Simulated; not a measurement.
# Cs4Si2As4, PBE: a self-consistent calculation at fixed positions

Program: an electronic-structure code (development build), plane waves with its own PAW datasets. The cell is strained, with displaced atoms. It was generated, and needn't be a real material.

## Input

Lengths are in Å, energies in eV and positions fractional. Keys for the starting density, mixing and convergence are left out.

```yaml
crystal:
  lattice:
    - [-0.005516, 0.046817, 6.616138]
    - [7.40082, -3.697244, 3.274267]
    - [7.449738, 3.779937, -3.28666]
  atoms:
    - { symbol: Cs, position: [0.376391, 0.998123, 0.700546] }
    - { symbol: Cs, position: [0.654054, 0.980893, 0.303728] }
    - { symbol: Cs, position: [0.15153, 0.683539, 0.017757] }
    - { symbol: Cs, position: [0.835785, 0.301733, 0.982725] }
    - { symbol: Si, position: [0.264684, 0.497107, 0.538101] }
    - { symbol: Si, position: [0.752748, 0.499793, 0.484868] }
    - { symbol: As, position: [0.342497, 0.719804, 0.444024] }
    - { symbol: As, position: [0.649902, 0.259148, 0.555627] }
    - { symbol: As, position: [0.155247, 0.447268, 0.738074] }
    - { symbol: As, position: [0.831077, 0.57177, 0.249367] }
kpoints:
  mp_grid: { grid: [4, 3, 3], shift: [0.5, 0.5, 0.0] }
magnetization:
  spin_polarized: false
scf:
  occupations: { method: fermi_dirac }
  lower_state_search: "off"
hamiltonian:
  pseudopotentials: { kind: paw }
  xc: pbe
basis:
  ecutwfc: 420
```

## Result

- Free energy: -43382.7739 eV per cell, -4338.2774 eV per atom (its zero depends on the PAW datasets)
- Energy extrapolated to zero smearing: -43382.7721 eV per cell
- Valence electrons: 104
- k-points at the start of the run: 18
- Spin: not polarised

Electrons near each atom are the smooth valence density's integral over a sphere (radii in Å: Cs 1.40, Si 1.40, As 1.40). The spheres may overlap, only waves up to 11 Å⁻¹ are summed, and the values aren't ionic charges.

| Atom | Electrons |
|---|---|
| Cs 1 | 6.68 |
| Cs 2 | 6.69 |
| Cs 3 | 6.69 |
| Cs 4 | 6.69 |
| Si 5 | 3.74 |
| Si 6 | 3.43 |
| As 7 | 14.27 |
| As 8 | 14.07 |
| As 9 | 14.30 |
| As 10 | 14.12 |

Long-wave Fourier components of the smooth valence density, as its integral over the cell times exp(-iG·r), in electrons:

| h k l | d, Å | Re | Im |
|---|---|---|---|
| 0 1 1 | 7.425 | 23.2 | -0.07 |
| 0 0 1 | 6.742 | -23.7 | 0.39 |
| 0 1 0 | 6.681 | -26.2 | 1.93 |
| 1 0 -1 | 6.047 | -0.66 | 1.32 |
| 1 1 0 | 6.039 | 0.83 | 3.46 |
| 1 0 0 | 5.004 | -2.41 | 1.21 |
| 1 1 -1 | 4.933 | -0.63 | -1.86 |
| 1 1 1 | 4.162 | -22.9 | -2.19 |
| 0 1 2 | 4.157 | -9.12 | -0.62 |
| 1 -1 -1 | 4.138 | 21.2 | 1.87 |
| 1 0 -2 | 4.125 | -17.1 | -0.43 |
| 0 2 1 | 4.114 | -11.2 | 3.31 |
| 1 2 0 | 4.092 | 15.5 | -1.95 |
| 1 -1 -2 | 3.967 | -1.87 | -1.05 |

This state isn't known to be the ground state.
